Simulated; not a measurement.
# Te4Nb3, a composed functional: a self-consistent calculation at fixed positions

Program: an electronic-structure code (development build), plane waves with its own PAW datasets. The cell is a known structure type with other elements put in, at an estimated volume. It was generated, and needn't be a real material.

## Input

Lengths are in Å, energies in eV and positions fractional. Keys for the starting density, mixing and convergence are left out.

```yaml
crystal:
  lattice:
    - [0.0, 3.81433656, 0.0]
    - [7.23799862, -1.90716778, 0.0]
    - [3.11700625, 0.0, -6.11747658]
  atoms:
    - { symbol: Te, position: [0.107, 0.214, 0.555] }
    - { symbol: Te, position: [0.893, 0.786, 0.445] }
    - { symbol: Nb, position: [0.0, 0.0, 0.0] }
    - { symbol: Te, position: [0.637, 0.274, 0.031] }
    - { symbol: Te, position: [0.363, 0.726, 0.969] }
    - { symbol: Nb, position: [0.253, 0.506, 0.7] }
    - { symbol: Nb, position: [0.747, 0.494, 0.3] }
kpoints:
  mp_grid: { grid: [5, 3, 3], shift: [0.5, 0.0, 0.0] }
magnetization:
  spin_polarized: false
scf:
  occupations: { method: fermi_dirac }
  lower_state_search: "off"
hamiltonian:
  pseudopotentials: { kind: paw }
  xc: { exchange: { b88: 0.74, rpbe: 0.26 }, correlation: pbe }
basis:
  ecutwfc: 420
```

## Result

- Free energy: -41689.4005 eV per cell, -5955.6286 eV per atom (its zero depends on the PAW datasets)
- Energy extrapolated to zero smearing: -41689.3056 eV per cell
- Valence electrons: 103
- k-points at the start of the run: 23
- Spin: not polarised

Electrons near each atom are the smooth valence density's integral over a sphere (radii in Å: Te 1.40, Nb 1.40). The spheres may overlap, only waves up to 11 Å⁻¹ are summed, and the values aren't ionic charges.

| Atom | Electrons |
|---|---|
| Te 1 | 14.33 |
| Te 2 | 14.33 |
| Nb 3 | 11.38 |
| Te 4 | 14.28 |
| Te 5 | 14.28 |
| Nb 6 | 11.36 |
| Nb 7 | 11.36 |

Long-wave Fourier components of the smooth valence density, as its integral over the cell times exp(-iG·r), in electrons:

| h k l | d, Å | Re | Im |
|---|---|---|---|
| 0 1 0 | 6.449 | -8.99 | 0.00 |
| 0 0 1 | 6.117 | 5.18 | 0.00 |
| 0 1 1 | 6.003 | 10.8 | 0.00 |
| 0 1 -1 | 3.682 | 3.03 | 0.00 |
| 1 0 0 | 3.658 | 10.7 | 0.00 |
| 1 -1 0 | 3.658 | 10.7 | 0.00 |
| 0 2 1 | 3.607 | 6.73 | 0.00 |
| 0 1 2 | 3.432 | 0.45 | 0.00 |
| 1 -1 -1 | 3.334 | 1.24 | 0.00 |
| 1 0 1 | 3.334 | 1.24 | 0.00 |
| 0 2 0 | 3.225 | -15.2 | 0.00 |
| 0 0 2 | 3.059 | 28.0 | 0.00 |
| 0 2 2 | 3.002 | -37.3 | 0.00 |
| 1 0 -1 | 2.975 | -38.2 | 0.00 |

This state isn't known to be the ground state.
